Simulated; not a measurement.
# ClBr, PBE: a self-consistent calculation at fixed positions

Program: an electronic-structure code (development build), plane waves with its own PAW datasets. The cell is a known structure type with other elements put in, at an estimated volume. It was generated, and needn't be a real material.

## Input

Lengths are in Å, energies in eV and positions fractional. Keys for the starting density, mixing and convergence are left out.

```yaml
crystal:
  lattice:
    - [0.0, 3.101343, 3.101343]
    - [3.101343, 0.0, 3.101343]
    - [3.101343, 3.101343, 0.0]
  atoms:
    - { symbol: Cl, position: [0.0, 0.0, 0.0] }
    - { symbol: Br, position: [0.5, 0.5, 0.5] }
kpoints:
  mp_grid: { grid: [5, 5, 5], shift: [0.0, 0.0, 0.0] }
magnetization:
  spin_polarized: false
scf:
  occupations: { method: fermi_dirac }
  lower_state_search: "off"
hamiltonian:
  pseudopotentials: { kind: paw }
  xc: pbe
basis:
  ecutwfc: 420
```

## Result

- Free energy: -3861.5997 eV per cell, -1930.7999 eV per atom (its zero depends on the PAW datasets)
- Energy extrapolated to zero smearing: -3861.5401 eV per cell
- Valence electrons: 14
- k-points at the start of the run: 10
- Spin: not polarised

Electrons near each atom are the smooth valence density's integral over a sphere (radii in Å: Cl 1.28, Br 1.40). The spheres may overlap, only waves up to 11 Å⁻¹ are summed, and the values aren't ionic charges.

| Atom | Electrons |
|---|---|
| Cl 1 | 5.90 |
| Br 2 | 5.70 |

Long-wave Fourier components of the smooth valence density, as its integral over the cell times exp(-iG·r), in electrons:

| h k l | d, Å | Re | Im |
|---|---|---|---|
| 0 1 0 | 3.581 | 0.60 | 0.00 |
| 1 0 0 | 3.581 | 0.60 | 0.00 |
| 0 0 1 | 3.581 | 0.60 | 0.00 |
| 1 1 1 | 3.581 | 0.60 | 0.00 |
| 0 1 1 | 3.101 | 6.48 | 0.00 |
| 1 0 1 | 3.101 | 6.48 | 0.00 |
| 1 1 0 | 3.101 | 6.48 | 0.00 |
| 1 -1 0 | 2.193 | 2.98 | 0.00 |
| 0 1 -1 | 2.193 | 2.98 | 0.00 |
| 1 0 -1 | 2.193 | 2.98 | 0.00 |
| 1 2 1 | 2.193 | 2.98 | 0.00 |
| 2 1 1 | 2.193 | 2.98 | 0.00 |
| 1 1 2 | 2.193 | 2.98 | 0.00 |
| 0 1 2 | 1.870 | 0.55 | 0.00 |

This state isn't known to be the ground state.
